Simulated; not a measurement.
# O2HgCs2, r2SCAN: a self-consistent calculation at fixed positions

Program: an electronic-structure code (development build), plane waves with its own PAW datasets. The cell is strained, with displaced atoms. It was generated, and needn't be a real material.

## Input

Lengths are in Å, energies in eV and positions fractional. Keys for the starting density, mixing and convergence are left out.

```yaml
crystal:
  lattice:
    - [-0.050626, 4.350333, 0.026164]
    - [4.369715, -0.050626, -0.006528]
    - [2.170432, 2.106217, -7.171118]
  atoms:
    - { symbol: O, position: [0.162648, 0.150027, 0.720096] }
    - { symbol: O, position: [0.803445, 0.875932, 0.266422] }
    - { symbol: Hg, position: [0.043666, 0.988803, 0.9907] }
    - { symbol: Cs, position: [0.314345, 0.356797, 0.303549] }
    - { symbol: Cs, position: [0.641409, 0.650485, 0.712295] }
kpoints:
  mp_grid: { grid: [4, 4, 3], shift: [0.0, 0.5, 0.0] }
magnetization:
  spin_polarized: false
scf:
  occupations: { method: fermi_dirac, width: 0.0636 }
  lower_state_search: "off"
hamiltonian:
  pseudopotentials: { kind: paw }
  xc: r2scan
basis:
  ecutwfc: 500
```

## Result

- Free energy: -26337.0099 eV per cell, -5267.4020 eV per atom (its zero depends on the PAW datasets)
- Energy extrapolated to zero smearing: -26337.0099 eV per cell
- Valence electrons: 50
- k-points at the start of the run: 24
- Spin: not polarised

Electrons near each atom are the smooth valence density's integral over a sphere (radii in Å: O 0.95, Hg 1.40, Cs 1.40). The spheres may overlap, only waves up to 11 Å⁻¹ are summed, and the values aren't ionic charges.

| Atom | Electrons |
|---|---|
| O 1 | 5.62 |
| O 2 | 5.56 |
| Hg 3 | 18.87 |
| Cs 4 | 6.70 |
| Cs 5 | 6.70 |

Long-wave Fourier components of the smooth valence density, as the integral over the cell of the density times exp(-iG·r), in electrons:

| h k l | d, Å | Re | Im |
|---|---|---|---|
| 0 0 1 | 7.181 | 12.3 | 1.15 |
| 0 1 1 | 4.183 | 16.5 | 2.14 |
| 1 0 0 | 4.176 | 14.3 | -4.40 |
| 0 1 0 | 4.176 | 16.4 | 0.65 |
| 1 0 1 | 4.149 | 17.2 | -2.58 |
| 0 0 2 | 3.590 | -2.67 | 1.49 |
| 1 0 -1 | 3.239 | 9.89 | -3.67 |
| 0 1 2 | 3.232 | 11.3 | 1.64 |
| 0 1 -1 | 3.223 | 11.6 | 1.35 |
| 1 0 2 | 3.200 | 12.7 | -3.04 |
| 1 -1 0 | 3.119 | 27.2 | -1.66 |
| 1 1 1 | 3.047 | 27.4 | -0.85 |
| 1 -1 -1 | 2.872 | 5.48 | -5.66 |
| 1 -1 1 | 2.849 | 11.5 | -3.21 |

This state isn't known to be the ground state.
